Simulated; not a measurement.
# Pt4Al2Ca3Pr, PBE: a self-consistent calculation at fixed positions

Program: an electronic-structure code (development build), plane waves with its own PAW datasets. The cell is a crystal's, with a point defect. It was generated, and needn't be a real material.

## Input

Lengths are in Å, energies in eV and positions fractional. Keys for the starting density, mixing and convergence are left out.

```yaml
crystal:
  lattice:
    - [4.706188, 2.874232, -0.018403]
    - [4.676701, -2.823878, -0.023635]
    - [1.556678, 0.001286, -7.566286]
  atoms:
    - { symbol: Pt, position: [0.266825, 0.985146, 0.982948] }
    - { symbol: Pt, position: [0.010549, 0.753859, 0.479287] }
    - { symbol: Pt, position: [0.749115, 0.010714, 0.997084] }
    - { symbol: Pt, position: [0.006085, 0.264002, 0.480685] }
    - { symbol: Al, position: [0.097634, 0.882766, 0.766691] }
    - { symbol: Al, position: [0.910818, 0.09723, 0.258262] }
    - { symbol: Ca, position: [0.475198, 0.212862, 0.660034] }
    - { symbol: Ca, position: [0.79594, 0.50471, 0.862147] }
    - { symbol: Pr, position: [0.52554, 0.729806, 0.351215] }
    - { symbol: Ca, position: [0.213247, 0.520714, 0.154564] }
kpoints:
  mp_grid: { grid: [4, 4, 3], shift: [0.5, 0.5, 0.0] }
magnetization:
  spin_polarized: false
scf:
  occupations: { method: fermi_dirac }
  lower_state_search: "off"
hamiltonian:
  pseudopotentials: { kind: paw }
  xc: pbe
basis:
  ecutwfc: 420
```

## Result

- Free energy: -63559.8151 eV per cell, -6355.9815 eV per atom (its zero depends on the PAW datasets)
- Energy extrapolated to zero smearing: -63559.5340 eV per cell
- Valence electrons: 121
- k-points at the start of the run: 24
- Spin: not polarised

Electrons near each atom are the smooth valence density's integral over a sphere (radii in Å: Pt 1.40, Al 1.40, Ca 1.40, Pr 1.40). The spheres may overlap, only waves up to 11 Å⁻¹ are summed, and the values aren't ionic charges.

| Atom | Electrons |
|---|---|
| Pt 1 | 17.21 |
| Pt 2 | 17.28 |
| Pt 3 | 17.20 |
| Pt 4 | 17.18 |
| Al 5 | 2.67 |
| Al 6 | 2.89 |
| Ca 7 | 8.56 |
| Ca 8 | 8.58 |
| Pr 9 | 10.53 |
| Ca 10 | 8.67 |

Long-wave Fourier components of the smooth valence density, as its integral over the cell times exp(-iG·r), in electrons:

| h k l | d, Å | Re | Im |
|---|---|---|---|
| 0 0 1 | 7.559 | -0.28 | -4.14 |
| 1 0 0 | 4.865 | 18.0 | -1.40 |
| 0 1 0 | 4.818 | 16.4 | 3.35 |
| 1 1 0 | 4.591 | -2.93 | -1.36 |
| 1 1 1 | 4.340 | 1.00 | -2.16 |
| 1 0 1 | 4.307 | -24.8 | -1.15 |
| 0 1 1 | 4.282 | 31.2 | 4.45 |
| 1 0 -1 | 3.904 | -11.2 | 4.76 |
| 0 1 -1 | 3.875 | 7.99 | -4.04 |
| 0 0 2 | 3.780 | 40.1 | 11.6 |
| 1 1 -1 | 3.608 | 0.52 | 3.54 |
| 1 1 2 | 3.267 | 24.5 | -0.90 |
| 1 0 2 | 3.153 | 12.8 | 6.10 |
| 0 1 2 | 3.146 | 12.5 | 1.18 |

This state isn't known to be the ground state.
